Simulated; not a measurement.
# Sr2Cl4, r2SCAN: a self-consistent calculation at fixed positions

Program: an electronic-structure code (development build), plane waves with its own PAW datasets. The cell is strained, with displaced atoms. It was generated, and needn't be a real material.

## Input

Lengths are in Å, energies in eV and positions fractional. Keys for the starting density, mixing and convergence are left out.

```yaml
crystal:
  lattice:
    - [-3.517789, 6.894745, 3.480001]
    - [3.689795, 0.106791, 3.438424]
    - [3.745323, 3.535508, 0.051263]
  atoms:
    - { symbol: Sr, position: [0.033995, 0.017795, 0.983239] }
    - { symbol: Sr, position: [0.484506, 0.528787, 0.919747] }
    - { symbol: Cl, position: [0.141557, 0.416318, 0.166706] }
    - { symbol: Cl, position: [0.65925, 0.950839, 0.200148] }
    - { symbol: Cl, position: [0.369993, 0.081029, 0.790735] }
    - { symbol: Cl, position: [0.891946, 0.618787, 0.751892] }
kpoints:
  mp_grid: { grid: [3, 4, 5], shift: [0.0, 0.5, 0.5] }
magnetization:
  spin_polarized: false
scf:
  occupations: { method: fermi_dirac }
  lower_state_search: "off"
hamiltonian:
  pseudopotentials: { kind: paw }
  xc: r2scan
basis:
  ecutwfc: 500
```

## Result

- Free energy: -11460.4214 eV per cell, -1910.0702 eV per atom (its zero depends on the PAW datasets)
- Energy extrapolated to zero smearing: -11460.4214 eV per cell
- Valence electrons: 48
- k-points at the start of the run: 30
- Spin: not polarised

Electrons near each atom are the smooth valence density's integral over a sphere (radii in Å: Sr 1.40, Cl 1.28). The spheres may overlap, only waves up to 11 Å⁻¹ are summed, and the values aren't ionic charges.

| Atom | Electrons |
|---|---|
| Sr 1 | 7.99 |
| Sr 2 | 7.98 |
| Cl 3 | 6.32 |
| Cl 4 | 6.25 |
| Cl 5 | 6.33 |
| Cl 6 | 6.25 |

Long-wave Fourier components of the smooth valence density, as its integral over the cell times exp(-iG·r), in electrons:

| h k l | d, Å | Re | Im |
|---|---|---|---|
| 1 0 0 | 8.049 | 1.08 | -2.79 |
| 0 1 1 | 4.444 | -1.15 | -3.86 |
| 1 0 1 | 4.208 | 2.04 | -5.41 |
| 1 1 1 | 4.152 | 12.7 | 0.79 |
| 0 1 0 | 4.128 | 1.22 | 0.42 |
| 0 0 1 | 4.070 | 16.8 | 4.36 |
| 2 0 0 | 4.025 | 9.18 | -0.94 |
| 1 -1 0 | 3.989 | 7.95 | 1.01 |
| 1 -1 -1 | 3.672 | -6.77 | -0.01 |
| 2 0 1 | 3.462 | -7.46 | 2.75 |
| 1 1 0 | 3.422 | -5.08 | 1.06 |
| 1 0 -1 | 3.242 | -0.74 | -1.27 |
| 2 1 1 | 3.224 | -1.82 | -3.24 |
| 2 -1 0 | 3.196 | -0.02 | -3.51 |

This state isn't known to be the ground state.
